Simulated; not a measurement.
# Li2F2, BLYP: a self-consistent calculation at fixed positions

Program: an electronic-structure code (development build), plane waves with its own PAW datasets. The cell is a known structure type with other elements put in, then strained and with its atoms displaced. It was generated, and needn't be a real material.

## Input

Lengths are in Å, energies in eV and positions fractional. Keys for the starting density, mixing and convergence are left out.

```yaml
crystal:
  lattice:
    - [2.940653, -0.034699, 0.011739]
    - [-0.034699, 2.82244, 0.009198]
    - [0.020914, 0.016387, 5.071489]
  atoms:
    - { symbol: Li, position: [0.005836, 0.469151, 0.153704] }
    - { symbol: Li, position: [0.41662, 0.007912, 0.867299] }
    - { symbol: F, position: [0.962048, 0.489935, 0.683868] }
    - { symbol: F, position: [0.48217, 0.954879, 0.286198] }
kpoints:
  mp_grid: { grid: [6, 6, 4], shift: [0.0, 0.5, 0.0] }
magnetization:
  spin_polarized: false
scf:
  occupations: { method: fermi_dirac }
  lower_state_search: "off"
hamiltonian:
  pseudopotentials: { kind: paw }
  xc: blyp
basis:
  ecutwfc: 420
```

## Result

- Free energy: -2035.8279 eV per cell, -508.9570 eV per atom (its zero depends on the PAW datasets)
- Energy extrapolated to zero smearing: -2035.8279 eV per cell
- Valence electrons: 20
- k-points at the start of the run: 72
- Spin: not polarised

Electrons near each atom are the smooth valence density's integral over a sphere (radii in Å: Li 1.40, F 0.96). The spheres may overlap, only waves up to 11 Å⁻¹ are summed, and the values aren't ionic charges.

| Atom | Electrons |
|---|---|
| Li 1 | 2.87 |
| Li 2 | 2.81 |
| F 3 | 6.64 |
| F 4 | 6.67 |

Long-wave Fourier components of the smooth valence density, as its integral over the cell times exp(-iG·r), in electrons:

| h k l | d, Å | Re | Im |
|---|---|---|---|
| 0 0 1 | 5.071 | -1.36 | -0.55 |
| 1 0 0 | 2.940 | 0.12 | -0.31 |
| 0 1 0 | 2.822 | -0.17 | 0.72 |
| 1 0 1 | 2.553 | -1.92 | 5.86 |
| 0 0 2 | 2.536 | -8.69 | -1.42 |
| 1 0 -1 | 2.534 | 0.18 | -7.72 |
| 0 1 1 | 2.473 | 2.52 | -6.85 |
| 0 1 -1 | 2.459 | -0.31 | 5.99 |
| 1 -1 0 | 2.061 | -10.9 | -0.50 |
| 1 1 0 | 2.012 | -10.3 | -3.65 |
| 1 0 2 | 1.928 | 2.02 | -7.08 |
| 1 0 -2 | 1.912 | -1.02 | 6.78 |
| 1 -1 1 | 1.910 | 2.69 | 0.26 |
| 1 -1 -1 | 1.909 | -1.47 | -0.72 |

This state isn't known to be the ground state.
